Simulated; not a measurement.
# Sr2ZnN2, PBEsol: a self-consistent calculation at fixed positions

Program: an electronic-structure code (development build), plane waves with its own PAW datasets. The cell is disordered. It was generated, and needn't be a real material.

## Input

Lengths are in Å, energies in eV and positions fractional. Keys for the starting density, mixing and convergence are left out.

```yaml
crystal:
  lattice:
    - [4.645254, -0.339528, -0.897882]
    - [-0.293454, 4.7852, 0.541497]
    - [-0.452021, -0.386195, 4.688394]
  atoms:
    - { symbol: Sr, position: [0.891623, 0.555596, 0.039093] }
    - { symbol: Sr, position: [0.396636, 0.120332, 0.337176] }
    - { symbol: Zn, position: [0.002737, 0.106034, 0.711335] }
    - { symbol: "N", position: [0.462435, 0.636365, 0.233023] }
    - { symbol: "N", position: [0.360953, 0.585005, 0.590336] }
kpoints:
  mp_grid: { grid: [4, 4, 4], shift: [0.5, 0.0, 0.5] }
magnetization:
  spin_polarized: false
scf:
  occupations: { method: fermi_dirac, width: 0.0187 }
  lower_state_search: "off"
hamiltonian:
  pseudopotentials: { kind: paw }
  xc: pbesol
basis:
  ecutwfc: 420
```

## Result

- Free energy: -11020.2855 eV per cell, -2204.0571 eV per atom (its zero depends on the PAW datasets)
- Energy extrapolated to zero smearing: -11020.2848 eV per cell
- Valence electrons: 42
- k-points at the start of the run: 32
- Spin: not polarised

Electrons near each atom are the smooth valence density's integral over a sphere (radii in Å: Sr 1.40, Zn 1.40, N 1.02). The spheres may overlap, only waves up to 11 Å⁻¹ are summed, and the values aren't ionic charges.

| Atom | Electrons |
|---|---|
| Sr 1 | 8.12 |
| Sr 2 | 8.21 |
| Zn 3 | 11.10 |
| N 4 | 4.57 |
| N 5 | 4.42 |

Long-wave Fourier components of the smooth valence density, as the integral over the cell of the density times exp(-iG·r), in electrons:

| h k l | d, Å | Re | Im |
|---|---|---|---|
| 0 1 0 | 4.769 | -0.13 | -3.07 |
| 0 0 1 | 4.543 | -2.54 | 0.34 |
| 1 0 0 | 4.510 | 2.88 | -4.35 |
| 1 0 -1 | 3.755 | 7.51 | -6.62 |
| 1 -1 0 | 3.549 | 5.95 | 2.55 |
| 0 1 -1 | 3.299 | -10.4 | -1.75 |
| 0 1 1 | 3.279 | -1.45 | 9.08 |
| 1 -1 -1 | 3.135 | 5.07 | -11.9 |
| 1 1 0 | 3.059 | 3.36 | -7.29 |
| 1 0 1 | 2.836 | 3.56 | 18.1 |
| 1 1 -1 | 2.794 | -7.85 | -11.3 |
| 1 -1 1 | 2.548 | -10.6 | 1.59 |
| 0 2 0 | 2.384 | 5.39 | -17.2 |
| 1 1 1 | 2.340 | -1.70 | 7.21 |

This state isn't known to be the ground state.
